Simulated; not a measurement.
# Hg3Sr3O6, a composed functional: a self-consistent calculation at fixed positions

Program: an electronic-structure code (development build), plane waves with its own PAW datasets. The cell matches entry 2002576 of the Crystallography Open Database, at 0.972 times its volume per atom.

## Input

Lengths are in Å, energies in eV and positions fractional. Keys for the starting density, mixing and convergence are left out.

```yaml
crystal:
  lattice:
    - [3.796727, 0.0, 0.0]
    - [-1.898364, 3.288067, 0.0]
    - [0.0, 0.0, 18.810281]
  atoms:
    - { symbol: Hg, position: [0.375, 0.0, 0.6667] }
    - { symbol: Hg, position: [0.0, 0.375, 0.33337] }
    - { symbol: Hg, position: [0.625, 0.625, 3.0e-05] }
    - { symbol: Sr, position: [0.371, 0.0, 0.1667] }
    - { symbol: Sr, position: [0.0, 0.371, 0.83337] }
    - { symbol: Sr, position: [0.629, 0.629, 0.50003] }
    - { symbol: O, position: [0.631, 0.628, 0.103] }
    - { symbol: O, position: [0.372, 0.003, 0.76967] }
    - { symbol: O, position: [0.997, 0.369, 0.43633] }
    - { symbol: O, position: [0.628, 0.631, 0.897] }
    - { symbol: O, position: [0.003, 0.372, 0.23033] }
    - { symbol: O, position: [0.369, 0.997, 0.56367] }
kpoints:
  mp_grid: { grid: [6, 6, 1], shift: [0.0, 0.0, 0.0] }
magnetization:
  spin_polarized: false
scf:
  occupations: { method: gaussian, width: 0.0188 }
  lower_state_search: "off"
hamiltonian:
  pseudopotentials: { kind: paw }
  xc: { exchange: r2scan, correlation: pbe }
basis:
  ecutwfc: 500
```

## Result

- Free energy: -55559.8859 eV per cell, -4629.9905 eV per atom (its zero depends on the PAW datasets)
- Energy extrapolated to zero smearing: -55559.8859 eV per cell
- Valence electrons: 126
- k-points at the start of the run: 8
- Spin: not polarised

Electrons near each atom are the smooth valence density's integral over a sphere (radii in Å: Hg 1.40, Sr 1.40, O 0.95). The spheres may overlap, only waves up to 11 Å⁻¹ are summed, and the values aren't ionic charges.

| Atom | Electrons |
|---|---|
| Hg 1 | 18.92 |
| Hg 2 | 18.92 |
| Hg 3 | 18.92 |
| Sr 4 | 8.15 |
| Sr 5 | 8.15 |
| Sr 6 | 8.15 |
| O 7 | 5.73 |
| O 8 | 5.73 |
| O 9 | 5.73 |
| O 10 | 5.73 |
| O 11 | 5.73 |
| O 12 | 5.73 |

Long-wave Fourier components of the smooth valence density, as the integral over the cell of the density times exp(-iG·r), in electrons:

| h k l | d, Å | Re | Im |
|---|---|---|---|
| 0 0 3 | 6.270 | 16.1 | -0.02 |
| 1 -1 0 | 3.288 | -11.1 | 0.00 |
| 0 1 0 | 3.288 | -11.1 | 0.00 |
| 1 0 0 | 3.288 | -11.1 | 0.00 |
| 0 1 1 | 3.239 | -23.1 | 40.0 |
| 0 1 -1 | 3.239 | -3.80 | -6.58 |
| 1 -1 1 | 3.239 | 46.2 | 0.00 |
| 1 -1 -1 | 3.239 | 7.60 | 0.00 |
| 1 0 1 | 3.239 | -3.80 | -6.58 |
| 1 0 -1 | 3.239 | -23.1 | 40.0 |
| 0 0 6 | 3.135 | 32.7 | -0.07 |
| 1 -1 2 | 3.104 | 9.14 | 0.00 |
| 1 -1 -2 | 3.104 | 59.4 | 0.02 |
| 0 1 2 | 3.104 | -4.57 | -7.91 |

This state isn't known to be the ground state.
